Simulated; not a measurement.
# Zn2Li2, r2SCAN: a self-consistent calculation at fixed positions

Program: an electronic-structure code (development build), plane waves with its own PAW datasets. The cell is strained, with displaced atoms. It was generated, and needn't be a real material.

## Input

Lengths are in Å, energies in eV and positions fractional. Keys for the starting density, mixing and convergence are left out.

```yaml
crystal:
  lattice:
    - [0.124906, 2.918015, 3.122369]
    - [3.218698, -0.082253, 3.329528]
    - [3.109316, 3.015792, 0.027129]
  atoms:
    - { symbol: Zn, position: [0.532657, 0.437121, 0.47472] }
    - { symbol: Zn, position: [0.743561, 0.729342, 0.760639] }
    - { symbol: Li, position: [0.035722, 0.946396, 0.934466] }
    - { symbol: Li, position: [0.145185, 0.242428, 0.322827] }
kpoints:
  mp_grid: { grid: [5, 5, 5], shift: [0.5, 0.0, 0.5] }
magnetization:
  spin_polarized: false
scf:
  occupations: { method: fermi_dirac }
  lower_state_search: "off"
hamiltonian:
  pseudopotentials: { kind: paw }
  xc: r2scan
basis:
  ecutwfc: 500
```

## Result

- Free energy: -7061.6270 eV per cell, -1765.4067 eV per atom (its zero depends on the PAW datasets)
- Energy extrapolated to zero smearing: -7061.6074 eV per cell
- Valence electrons: 30
- k-points at the start of the run: 63
- Spin: not polarised

Electrons near each atom are the smooth valence density's integral over a sphere (radii in Å: Zn 1.40, Li 1.40). The spheres may overlap, only waves up to 11 Å⁻¹ are summed, and the values aren't ionic charges.

| Atom | Electrons |
|---|---|
| Zn 1 | 11.30 |
| Zn 2 | 11.27 |
| Li 3 | 2.80 |
| Li 4 | 2.97 |

Long-wave Fourier components of the smooth valence density, as its integral over the cell times exp(-iG·r), in electrons:

| h k l | d, Å | Re | Im |
|---|---|---|---|
| 0 1 0 | 3.731 | -7.85 | 4.31 |
| 1 1 1 | 3.603 | -6.50 | -9.36 |
| 0 0 1 | 3.570 | -7.54 | 6.74 |
| 1 0 0 | 3.422 | -6.05 | 8.91 |
| 1 1 0 | 3.201 | 0.43 | -0.88 |
| 0 1 1 | 3.095 | -1.62 | 6.05 |
| 1 0 1 | 3.004 | -0.01 | -0.22 |
| 1 2 1 | 2.313 | 14.7 | 8.10 |
| 0 1 -1 | 2.257 | 16.5 | 3.64 |
| 1 1 2 | 2.165 | 15.1 | 4.44 |
| 1 -1 0 | 2.147 | 14.7 | -4.34 |
| 1 0 -1 | 2.147 | 14.8 | -1.23 |
| 2 1 1 | 2.130 | 15.6 | 3.52 |
| 1 2 0 | 1.986 | -3.08 | -7.77 |

This state isn't known to be the ground state.
